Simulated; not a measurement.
# Ce2Si2Ir2, a composed functional: a self-consistent calculation at fixed positions

Program: an electronic-structure code (development build), plane waves with its own PAW datasets. The cell is a slab in vacuum. It was generated, and needn't be a real material.

## Input

Lengths are in Å, energies in eV and positions fractional. Keys for the starting density, mixing and convergence are left out.

```yaml
crystal:
  lattice:
    - [4.235206, 0.0, 0.0]
    - [0.111686, -4.152092, 0.0]
    - [0.0, 0.0, 21.50665315]
  atoms:
    - { symbol: Ce, position: [0.260789, 0.260972, 0.39522654] }
    - { symbol: Ce, position: [0.66107, 0.723591, 0.60477347] }
    - { symbol: Si, position: [0.216403, 0.295444, 0.55665642] }
    - { symbol: Si, position: [0.748894, 0.738798, 0.44194027] }
    - { symbol: Ir, position: [0.246665, 0.703547, 0.4935695] }
    - { symbol: Ir, position: [0.759153, 0.161829, 0.50269063] }
kpoints:
  mp_grid: { grid: [4, 4, 1], shift: [0.0, 0.5, 0.0] }
magnetization:
  spin_polarized: false
scf:
  occupations: { method: fermi_dirac }
  lower_state_search: standard
hamiltonian:
  pseudopotentials: { kind: paw }
  xc: { exchange: r2scan, correlation: pbesol }
efield:
  axis: 3
  dipole_correction: true
basis:
  ecutwfc: 500
```

## Result

- Free energy: -38408.5432 eV per cell, -6401.4239 eV per atom (its zero depends on the PAW datasets)
- Energy extrapolated to zero smearing: -38408.2906 eV per cell
- Valence electrons: 66
- k-points at the start of the run: 8
- Spin: not polarised

Electrons near each atom are the smooth valence density's integral over a sphere (radii in Å: Ce 1.40, Si 1.40, Ir 1.40). The spheres may overlap, only waves up to 11 Å⁻¹ are summed, and the values aren't ionic charges.

| Atom | Electrons |
|---|---|
| Ce 1 | 9.38 |
| Ce 2 | 9.38 |
| Si 3 | 4.05 |
| Si 4 | 4.09 |
| Ir 5 | 16.45 |
| Ir 6 | 16.37 |

Long-wave Fourier components of the smooth valence density, as the integral over the cell of the density times exp(-iG·r), in electrons:

| h k l | d, Å | Re | Im |
|---|---|---|---|
| 0 0 1 | 21.507 | -59.5 | -0.43 |
| 0 0 2 | 10.753 | 43.6 | 0.81 |
| 0 0 3 | 7.169 | -26.1 | -1.12 |
| 0 0 4 | 5.377 | 13.9 | 1.34 |
| 0 0 5 | 4.301 | -9.85 | -1.48 |
| 1 0 0 | 4.234 | -2.75 | -1.02 |
| 1 0 1 | 4.154 | -4.91 | -0.96 |
| 1 0 -1 | 4.154 | 8.70 | 2.56 |
| 0 1 0 | 4.152 | 0.63 | 1.38 |
| 0 1 1 | 4.077 | -6.88 | -1.65 |
| 0 1 -1 | 4.077 | 4.82 | -1.06 |
| 1 0 2 | 3.939 | 10.6 | 2.41 |
| 1 0 -2 | 3.939 | -10.2 | -2.90 |
| 0 1 2 | 3.873 | 10.4 | 1.65 |

This state isn't known to be the ground state. Spin polarisation was switched off, and a magnetic state may lie much lower.
